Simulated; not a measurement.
# S8Sm2Cd2Re, r2SCAN: a self-consistent calculation at fixed positions

Program: an electronic-structure code (development build), plane waves with its own PAW datasets. The cell is a crystal's, with a point defect. It was generated, and needn't be a real material.

## Input

Lengths are in Å, energies in eV and positions fractional. Keys for the starting density, mixing and convergence are left out.

```yaml
crystal:
  lattice:
    - [4.090505, -0.000125, 0.003198]
    - [2.045483, -7.541587, -0.009498]
    - [-0.008364, -0.015709, -10.652617]
  atoms:
    - { symbol: S, position: [0.229582, 0.49891, 0.257497] }
    - { symbol: S, position: [0.71746, 0.512031, 0.729415] }
    - { symbol: Sm, position: [0.495815, 0.98691, 0.502317] }
    - { symbol: Sm, position: [0.550333, 0.004911, 0.996364] }
    - { symbol: Cd, position: [0.944712, 0.071801, 0.244702] }
    - { symbol: Cd, position: [0.051655, 0.923773, 0.751177] }
    - { symbol: S, position: [0.563173, 0.864999, 0.249016] }
    - { symbol: S, position: [0.472557, 0.132418, 0.760379] }
    - { symbol: S, position: [0.839531, 0.268653, 0.453111] }
    - { symbol: S, position: [0.216598, 0.73894, 0.924365] }
    - { symbol: S, position: [0.09626, 0.765746, 0.557031] }
    - { symbol: S, position: [0.86667, 0.257673, 0.054201] }
    - { symbol: Re, position: [0.265268, 0.447979, 0.920025] }
kpoints:
  mp_grid: { grid: [5, 3, 2], shift: [0.0, 0.0, 0.0] }
magnetization:
  spin_polarized: false
scf:
  occupations: { method: fermi_dirac }
  lower_state_search: standard
hamiltonian:
  pseudopotentials: { kind: paw }
  xc: r2scan
basis:
  ecutwfc: 500
```

## Result

- Free energy: -51173.9459 eV per cell, -3936.4574 eV per atom (its zero depends on the PAW datasets)
- Energy extrapolated to zero smearing: -51173.6092 eV per cell
- Valence electrons: 135
- k-points at the start of the run: 16
- Spin: not polarised

Electrons near each atom are the smooth valence density's integral over a sphere (radii in Å: S 1.32, Sm 1.40, Cd 1.40, Re 1.40). The spheres may overlap, only waves up to 11 Å⁻¹ are summed, and the values aren't ionic charges.

| Atom | Electrons |
|---|---|
| S 1 | 4.77 |
| S 2 | 4.91 |
| Sm 3 | 13.63 |
| Sm 4 | 13.70 |
| Cd 5 | 18.80 |
| Cd 6 | 18.99 |
| S 7 | 5.28 |
| S 8 | 5.34 |
| S 9 | 5.07 |
| S 10 | 5.58 |
| S 11 | 5.35 |
| S 12 | 5.30 |
| Re 13 | 13.13 |

Long-wave Fourier components of the smooth valence density, as its integral over the cell times exp(-iG·r), in electrons:

| h k l | d, Å | Re | Im |
|---|---|---|---|
| 0 0 1 | 10.653 | 12.1 | 8.31 |
| 0 1 0 | 7.542 | 44.1 | -2.67 |
| 0 1 1 | 6.164 | -23.2 | -10.8 |
| 0 1 -1 | 6.147 | 4.99 | -0.56 |
| 0 0 2 | 5.326 | -7.59 | 9.64 |
| 0 1 2 | 4.357 | -7.53 | -12.1 |
| 0 1 -2 | 4.345 | -11.6 | 5.75 |
| 1 1 0 | 3.948 | 13.1 | 12.8 |
| 1 0 0 | 3.948 | 8.45 | -5.77 |
| 0 2 0 | 3.771 | 38.9 | 8.43 |
| 1 0 -1 | 3.705 | -15.4 | -4.78 |
| 1 1 -1 | 3.703 | 7.78 | 10.9 |
| 1 1 1 | 3.701 | -8.77 | 11.9 |
| 1 0 1 | 3.699 | 12.1 | -8.67 |

This state isn't known to be the ground state.
